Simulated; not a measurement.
# F4V2, r2SCAN0: a self-consistent calculation at fixed positions

Program: an electronic-structure code (development build), plane waves with its own PAW datasets. The cell matches entry 1536149 of the Crystallography Open Database, at 1.047 times its volume per atom.

## Input

Lengths are in Å, energies in eV and positions fractional. Keys for the starting density, mixing and convergence are left out.

```yaml
crystal:
  lattice:
    - [4.8767617, 0.0, 0.0]
    - [0.0, 4.8767617, 0.0]
    - [0.0, 0.0, 3.28468126]
  atoms:
    - { symbol: F, position: [0.305, 0.305, 0.0] }
    - { symbol: F, position: [0.195, 0.805, 0.5] }
    - { symbol: F, position: [0.695, 0.695, 0.0] }
    - { symbol: F, position: [0.805, 0.195, 0.5] }
    - { symbol: V, position: [0.0, 0.0, 0.0], spin: 2.0 }
    - { symbol: V, position: [0.5, 0.5, 0.5], spin: 2.0 }
kpoints:
  mp_grid: { grid: [2, 2, 3], shift: [0, 0, 0] }
magnetization:
  spin_polarized: true
scf:
  occupations: { method: fermi_dirac }
hamiltonian:
  pseudopotentials: { kind: paw }
  xc: r2scan0
basis:
  ecutwfc: 500
```

## Result

The hybrid ran on the mesh above. Its free energy and density were then corrected to a 4×4×6 mesh, by adding the change that an r2SCAN run showed between the two meshes.

- Free energy: -9076.8426 eV per cell, -1512.8071 eV per atom (its zero depends on the PAW datasets)
- Valence electrons: 54
- k-points at the start of the run: 6
- Spin: collinear
- Total spin moment of the cell: about 6.0 μB

Electrons near each atom are the smooth valence density's integral over a sphere (radii in Å: F 0.96, V 1.40). The spheres may overlap, only waves up to 11 Å⁻¹ are summed, and the values aren't ionic charges. The spin moments are the program's own, from other spheres that don't overlap.

| Atom | Electrons | Spin moment, μB |
|---|---|---|
| F 1 | 6.80 | 0.03 |
| F 2 | 6.80 | 0.03 |
| F 3 | 6.80 | 0.03 |
| F 4 | 6.80 | 0.03 |
| V 5 | 12.05 | 2.34 |
| V 6 | 12.05 | 2.34 |

Long-wave Fourier components of the smooth valence density, as its integral over the cell times exp(-iG·r), in electrons:

| h k l | d, Å | Re | Im |
|---|---|---|---|
| 1 1 0 | 3.448 | 20.8 | 0.00 |
| 1 -1 0 | 3.448 | 20.8 | 0.00 |
| 0 1 1 | 2.724 | 8.59 | 0.00 |
| 0 1 -1 | 2.724 | 8.59 | 0.00 |
| 1 0 1 | 2.724 | 8.59 | 0.00 |
| 1 0 -1 | 2.724 | 8.59 | 0.00 |
| 0 2 0 | 2.438 | -0.51 | 0.00 |
| 2 0 0 | 2.438 | -0.51 | 0.00 |
| 1 1 1 | 2.378 | -16.8 | 0.00 |
| 1 1 -1 | 2.378 | -16.8 | 0.00 |
| 1 -1 1 | 2.378 | 16.8 | 0.00 |
| 1 -1 -1 | 2.378 | 16.8 | 0.00 |
| 1 2 0 | 2.181 | 10.5 | 0.00 |
| 1 -2 0 | 2.181 | -10.5 | 0.00 |

This state isn't known to be the ground state. A hybrid can settle in a wrong state on a partly filled d or f shell, so these values are doubtful.
